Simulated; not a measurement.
# La2Al2O6, PBE: a self-consistent calculation at fixed positions

Program: an electronic-structure code (development build), plane waves with its own PAW datasets. The cell matches entry 1508503 of the Crystallography Open Database, at 1.031 times its volume per atom.

## Input

Lengths are in Å, energies in eV and positions fractional. Keys for the starting density, mixing and convergence are left out.

```yaml
crystal:
  lattice:
    - [2.72061722, 1.57074934, 4.44166117]
    - [-2.72061722, 1.57074934, 4.44166117]
    - [0.0, -3.14150879, 4.44166117]
  atoms:
    - { symbol: La, position: [0.25, 0.25, 0.25], spin: 0.1 }
    - { symbol: La, position: [0.75, 0.75, 0.75], spin: 0.1 }
    - { symbol: Al, position: [0.0, 0.0, 0.0], spin: 0.1 }
    - { symbol: Al, position: [0.5, 0.5, 0.5], spin: 0.1 }
    - { symbol: O, position: [0.7616, 0.7384, 0.25], spin: 0.1 }
    - { symbol: O, position: [0.25, 0.7616, 0.7384], spin: 0.1 }
    - { symbol: O, position: [0.7384, 0.25, 0.7616], spin: 0.1 }
    - { symbol: O, position: [0.2384, 0.2616, 0.75], spin: 0.1 }
    - { symbol: O, position: [0.75, 0.2384, 0.2616], spin: 0.1 }
    - { symbol: O, position: [0.2616, 0.75, 0.2384], spin: 0.1 }
kpoints:
  mp_grid: { grid: [4, 4, 4], shift: [0.0, 0.0, 0.0] }
magnetization:
  spin_polarized: true
scf:
  occupations: { method: fermi_dirac, width: 0.0205 }
hamiltonian:
  pseudopotentials: { kind: paw }
  xc: pbe
basis:
  ecutwfc: 420
total_charge: -1.0
```

## Result

- Free energy: -16982.6520 eV per cell, -1698.2652 eV per atom (its zero depends on the PAW datasets)
- Energy extrapolated to zero smearing: -16982.6499 eV per cell
- Valence electrons: 65
- k-points at the start of the run: 13
- Spin: collinear, with every site's spin moment under 0.01 μB

Electrons near each atom are the smooth valence density's integral over a sphere (radii in Å: La 1.40, Al 1.40, O 0.95). The spheres may overlap, only waves up to 11 Å⁻¹ are summed, and the values aren't ionic charges.

| Atom | Electrons |
|---|---|
| La 1 | 8.33 |
| La 2 | 8.33 |
| Al 3 | 3.75 |
| Al 4 | 3.75 |
| O 5 | 5.79 |
| O 6 | 5.79 |
| O 7 | 5.79 |
| O 8 | 5.79 |
| O 9 | 5.79 |
| O 10 | 5.79 |

Long-wave Fourier components of the smooth valence density, as its integral over the cell times exp(-iG·r), in electrons:

| h k l | d, Å | Re | Im |
|---|---|---|---|
| 0 1 1 | 3.847 | 0.64 | 0.00 |
| 1 1 0 | 3.847 | 0.64 | 0.00 |
| 1 0 1 | 3.847 | 0.64 | 0.00 |
| 0 1 -1 | 2.721 | -1.27 | 0.00 |
| 1 0 -1 | 2.721 | -1.27 | 0.00 |
| 1 -1 0 | 2.721 | -1.27 | 0.00 |
| 1 2 1 | 2.720 | -1.18 | 0.00 |
| 1 1 2 | 2.720 | -1.18 | 0.00 |
| 2 1 1 | 2.720 | -1.18 | 0.00 |
| 0 1 2 | 2.320 | 2.15 | 0.00 |
| 0 2 1 | 2.320 | -2.15 | 0.00 |
| 1 2 0 | 2.320 | 2.15 | 0.00 |
| 1 0 2 | 2.320 | -2.15 | 0.00 |
| 2 1 0 | 2.320 | -2.15 | 0.00 |

This state isn't known to be the ground state.
